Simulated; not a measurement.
# Ag2PTeEu2, a composed functional: a self-consistent calculation at fixed positions

Program: an electronic-structure code (development build), plane waves with its own PAW datasets. The cell is a crystal's, with a point defect. It was generated, and needn't be a real material.

## Input

Lengths are in Å, energies in eV and positions fractional. Keys for the starting density, mixing and convergence are left out.

```yaml
crystal:
  lattice:
    - [2.211612, 3.842591, -0.002228]
    - [-2.237152, 3.857336, -0.008146]
    - [0.010849, -0.01098, 8.140117]
  atoms:
    - { symbol: Ag, position: [0.294581, 0.348741, 0.764506] }
    - { symbol: Ag, position: [0.634154, 0.680372, 0.271628] }
    - { symbol: P, position: [0.283743, 0.351737, 0.231465] }
    - { symbol: Te, position: [0.706619, 0.660418, 0.752951] }
    - { symbol: Eu, position: [0.984123, 0.998522, 0.983921], spin: 7.0 }
    - { symbol: Eu, position: [0.966327, 0.03541, 0.489034], spin: 7.0 }
kpoints:
  mp_grid: { grid: [3, 3, 1], shift: [0, 0, 0] }
magnetization:
  spin_polarized: true
scf:
  occupations: { method: fermi_dirac }
hamiltonian:
  pseudopotentials: { kind: paw }
  xc: { exchange: pbesol, correlation: pbesol, exx: { coeff: 0.268 } }
basis:
  ecutwfc: 420
```

## Result

The hybrid ran on the mesh above. Its free energy and density were then corrected to a 5×5×3 mesh, by adding the change that a PBEsol run showed between the two meshes.

- Free energy: -40161.1163 eV per cell, -6693.5194 eV per atom (its zero depends on the PAW datasets)
- Valence electrons: 93
- k-points at the start of the run: 5
- Spin: collinear
- Total spin moment of the cell: about 15.1 μB

Electrons near each atom are the smooth valence density's integral over a sphere (radii in Å: Ag 1.40, P 1.39, Te 1.40, Eu 1.40). The spheres may overlap, only waves up to 11 Å⁻¹ are summed, and the values aren't ionic charges. The spin moments are the program's own, from other spheres that don't overlap.

| Atom | Electrons | Spin moment, μB |
|---|---|---|
| Ag 1 | 18.53 | 0.02 |
| Ag 2 | 18.20 | 0.01 |
| P 3 | 4.45 | -0.05 |
| Te 4 | 14.55 | -0.01 |
| Eu 5 | 14.93 | 6.94 |
| Eu 6 | 14.89 | 6.96 |

Long-wave Fourier components of the smooth valence density, as its integral over the cell times exp(-iG·r), in electrons:

| h k l | d, Å | Re | Im |
|---|---|---|---|
| 0 0 1 | 8.140 | -0.04 | 10.8 |
| 0 0 2 | 4.070 | -19.9 | 10.7 |
| 0 1 0 | 3.863 | 0.78 | 6.22 |
| 1 1 0 | 3.850 | -0.91 | -7.15 |
| 1 0 0 | 3.841 | 5.79 | 8.69 |
| 0 1 -1 | 3.495 | -12.7 | 5.76 |
| 0 1 1 | 3.485 | 12.7 | -6.30 |
| 1 1 -1 | 3.484 | 13.5 | 12.5 |
| 1 1 1 | 3.477 | -14.4 | -4.20 |
| 1 0 1 | 3.475 | 12.0 | -0.51 |
| 1 0 -1 | 3.472 | -10.1 | -7.37 |
| 0 1 -2 | 2.807 | 36.7 | -9.64 |
| 1 1 -2 | 2.801 | 35.2 | 7.27 |
| 0 1 2 | 2.797 | 33.7 | -8.62 |

This state isn't known to be the ground state.
